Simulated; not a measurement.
# Sn2Sc2Pd4, PBE: a self-consistent calculation at fixed positions

Program: an electronic-structure code (development build), plane waves with its own PAW datasets. The cell is strained, with displaced atoms. It was generated, and needn't be a real material.

## Input

Lengths are in Å, energies in eV and positions fractional. Keys for the starting density, mixing and convergence are left out.

```yaml
crystal:
  lattice:
    - [-3.242696, 6.356884, 3.237973]
    - [3.201956, -0.025103, 3.247438]
    - [3.166672, 3.135339, 0.010182]
  atoms:
    - { symbol: Sn, position: [0.256575, 0.769155, 0.483006] }
    - { symbol: Sn, position: [0.746216, 0.239695, 0.501168] }
    - { symbol: Sc, position: [0.983086, 0.984184, 0.025309] }
    - { symbol: Sc, position: [0.479173, 0.446468, 0.036004] }
    - { symbol: Pd, position: [0.126026, 0.351358, 0.264719] }
    - { symbol: Pd, position: [0.603571, 0.930552, 0.256749] }
    - { symbol: Pd, position: [0.349435, 0.123066, 0.739693] }
    - { symbol: Pd, position: [0.889099, 0.669706, 0.713802] }
kpoints:
  mp_grid: { grid: [3, 5, 5], shift: [0.5, 0.5, 0.0] }
magnetization:
  spin_polarized: false
scf:
  occupations: { method: fermi_dirac }
  lower_state_search: "off"
hamiltonian:
  pseudopotentials: { kind: paw }
  xc: pbe
basis:
  ecutwfc: 420
```

## Result

- Free energy: -44216.8103 eV per cell, -5527.1013 eV per atom (its zero depends on the PAW datasets)
- Energy extrapolated to zero smearing: -44216.7493 eV per cell
- Valence electrons: 122
- k-points at the start of the run: 38
- Spin: not polarised

Electrons near each atom are the smooth valence density's integral over a sphere (radii in Å: Sn 1.40, Sc 1.40, Pd 1.40). The spheres may overlap, only waves up to 11 Å⁻¹ are summed, and the values aren't ionic charges.

| Atom | Electrons |
|---|---|
| Sn 1 | 12.61 |
| Sn 2 | 12.47 |
| Sc 3 | 9.81 |
| Sc 4 | 9.91 |
| Pd 5 | 17.52 |
| Pd 6 | 17.61 |
| Pd 7 | 17.57 |
| Pd 8 | 17.51 |

Long-wave Fourier components of the smooth valence density, as the integral over the cell of the density times exp(-iG·r), in electrons:

| h k l | d, Å | Re | Im |
|---|---|---|---|
| 1 0 0 | 7.423 | 0.69 | -4.83 |
| 0 1 0 | 3.903 | 9.76 | -4.69 |
| 0 1 1 | 3.841 | -6.93 | -3.59 |
| 1 0 1 | 3.805 | -1.63 | 3.13 |
| 1 -1 0 | 3.719 | -4.03 | -3.18 |
| 2 0 0 | 3.712 | -3.15 | 3.44 |
| 1 1 1 | 3.679 | -0.44 | 1.93 |
| 0 0 1 | 3.664 | -10.2 | -4.09 |
| 1 1 0 | 3.240 | -18.2 | 7.09 |
| 1 -1 -1 | 3.194 | -16.8 | -5.28 |
| 2 0 1 | 3.163 | -17.1 | -5.54 |
| 2 -1 0 | 2.945 | 5.74 | -5.45 |
| 1 0 -1 | 2.934 | -1.24 | -4.25 |
| 2 1 1 | 2.933 | -3.94 | -5.39 |

This state isn't known to be the ground state.
